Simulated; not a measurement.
# N2Cl2Sr4, HSE06: a self-consistent calculation at fixed positions

Program: an electronic-structure code (development build), plane waves with its own PAW datasets. The cell is strained, with displaced atoms. It was generated, and needn't be a real material.

## Input

Lengths are in Å, energies in eV and positions fractional. Keys for the starting density, mixing and convergence are left out.

```yaml
crystal:
  lattice:
    - [5.899945, 3.35689, -0.037307]
    - [-1.967848, 3.358968, -0.091189]
    - [0.048861, -2.399726, 6.972594]
  atoms:
    - { symbol: "N", position: [0.228468, 0.743467, 0.49494] }
    - { symbol: "N", position: [0.750506, 0.22397, 0.503631] }
    - { symbol: Cl, position: [0.999576, 0.983544, 0.985167] }
    - { symbol: Cl, position: [0.486872, 0.486792, 0.990118] }
    - { symbol: Sr, position: [0.12232, 0.335713, 0.693529] }
    - { symbol: Sr, position: [0.631021, 0.845544, 0.685276] }
    - { symbol: Sr, position: [0.38429, 0.135486, 0.316441] }
    - { symbol: Sr, position: [0.89146, 0.684536, 0.314483] }
kpoints:
  mp_grid: { grid: [2, 3, 2], shift: [0, 0, 0] }
magnetization:
  spin_polarized: false
scf:
  occupations: { method: fermi_dirac }
hamiltonian:
  pseudopotentials: { kind: paw }
  xc: hse06
basis:
  ecutwfc: 420
```

## Result

The hybrid ran on the mesh above. Its free energy and density were then corrected to a 3×5×3 mesh, by adding the change that a PBE run showed between the two meshes.

- Free energy: -17126.4304 eV per cell, -2140.8038 eV per atom (its zero depends on the PAW datasets)
- Valence electrons: 64
- k-points at the start of the run: 8
- Spin: not polarised

Electrons near each atom are the smooth valence density's integral over a sphere (radii in Å: N 1.02, Cl 1.28, Sr 1.40). The spheres may overlap, only waves up to 11 Å⁻¹ are summed, and the values aren't ionic charges.

| Atom | Electrons |
|---|---|
| N 1 | 4.74 |
| N 2 | 4.75 |
| Cl 3 | 6.28 |
| Cl 4 | 6.27 |
| Sr 5 | 8.14 |
| Sr 6 | 8.13 |
| Sr 7 | 8.11 |
| Sr 8 | 8.18 |

Long-wave Fourier components of the smooth valence density, as its integral over the cell times exp(-iG·r), in electrons:

| h k l | d, Å | Re | Im |
|---|---|---|---|
| 0 0 1 | 6.915 | -10.5 | 1.13 |
| 1 0 0 | 6.686 | 1.28 | -0.42 |
| 1 0 -1 | 5.284 | 0.03 | -1.00 |
| 1 0 1 | 4.439 | -1.08 | -0.38 |
| 0 1 -1 | 3.791 | -2.88 | 0.54 |
| 0 1 0 | 3.699 | 2.28 | 0.91 |
| 0 0 2 | 3.457 | 1.21 | 1.89 |
| 2 0 0 | 3.343 | 1.73 | -0.50 |
| 1 1 -1 | 3.337 | 3.23 | -0.80 |
| 1 -1 0 | 3.330 | 3.98 | -0.19 |
| 1 0 -2 | 3.313 | -1.16 | -0.58 |
| 1 -1 1 | 3.260 | -4.28 | 1.13 |
| 2 0 -1 | 3.236 | -3.74 | 2.49 |
| 1 1 0 | 3.150 | -4.06 | 3.16 |

This state isn't known to be the ground state.
